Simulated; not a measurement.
# Nb2La3N5, PBE: a self-consistent calculation at fixed positions

Program: an electronic-structure code (development build), plane waves with its own PAW datasets. The cell is a crystal's, with a point defect. It was generated, and needn't be a real material.

## Input

Lengths are in Å, energies in eV and positions fractional. Keys for the starting density, mixing and convergence are left out.

```yaml
crystal:
  lattice:
    - [-0.031017, 3.961478, -0.009934]
    - [4.070036, -0.031017, -0.010997]
    - [2.046738, 1.989826, -10.170799]
  atoms:
    - { symbol: Nb, position: [0.399525, 0.406697, 0.204397] }
    - { symbol: Nb, position: [0.598456, 0.593669, 0.79531] }
    - { symbol: La, position: [0.997849, 0.99743, 0.995669] }
    - { symbol: La, position: [0.811607, 0.806045, 0.370648] }
    - { symbol: La, position: [0.180508, 0.18623, 0.640312] }
    - { symbol: "N", position: [0.325992, 0.297122, 0.396685] }
    - { symbol: "N", position: [0.901445, 0.422309, 0.16857] }
    - { symbol: "N", position: [0.416157, 0.916266, 0.167293] }
    - { symbol: "N", position: [0.087093, 0.587099, 0.833919] }
    - { symbol: "N", position: [0.586933, 0.094797, 0.826525] }
kpoints:
  mp_grid: { grid: [5, 5, 2], shift: [0.0, 0.5, 0.0] }
magnetization:
  spin_polarized: false
scf:
  occupations: { method: fermi_dirac }
  lower_state_search: "off"
hamiltonian:
  pseudopotentials: { kind: paw }
  xc: pbe
total_charge: -2
basis:
  ecutwfc: 420
```

## Result

- Free energy: -29758.1119 eV per cell, -2975.8112 eV per atom (its zero depends on the PAW datasets)
- Energy extrapolated to zero smearing: -29758.0232 eV per cell
- Valence electrons: 86
- k-points at the start of the run: 26
- Spin: not polarised

Electrons near each atom are the smooth valence density's integral over a sphere (radii in Å: Nb 1.40, La 1.40, N 1.02). The spheres may overlap, only waves up to 11 Å⁻¹ are summed, and the values aren't ionic charges.

| Atom | Electrons |
|---|---|
| Nb 1 | 12.30 |
| Nb 2 | 12.05 |
| La 3 | 8.41 |
| La 4 | 8.36 |
| La 5 | 8.47 |
| N 6 | 4.89 |
| N 7 | 5.03 |
| N 8 | 4.98 |
| N 9 | 5.03 |
| N 10 | 5.01 |

Long-wave Fourier components of the smooth valence density, as its integral over the cell times exp(-iG·r), in electrons:

| h k l | d, Å | Re | Im |
|---|---|---|---|
| 0 0 1 | 10.160 | 9.24 | -2.09 |
| 0 0 2 | 5.080 | -19.5 | 4.53 |
| 0 1 1 | 3.995 | -3.31 | 4.18 |
| 0 1 0 | 3.986 | -5.57 | -3.69 |
| 1 0 1 | 3.892 | -3.30 | 4.20 |
| 1 0 0 | 3.884 | -5.57 | -3.14 |
| 0 1 2 | 3.497 | 4.94 | -1.30 |
| 0 1 -1 | 3.480 | 2.94 | 1.66 |
| 1 0 2 | 3.427 | 4.65 | -1.84 |
| 1 0 -1 | 3.412 | 4.00 | 1.05 |
| 0 0 3 | 3.387 | -12.3 | -4.10 |
| 0 1 3 | 2.884 | 19.3 | -0.85 |
| 0 1 -2 | 2.868 | 19.5 | 0.91 |
| 1 -1 0 | 2.861 | 13.9 | -1.15 |

This state isn't known to be the ground state.
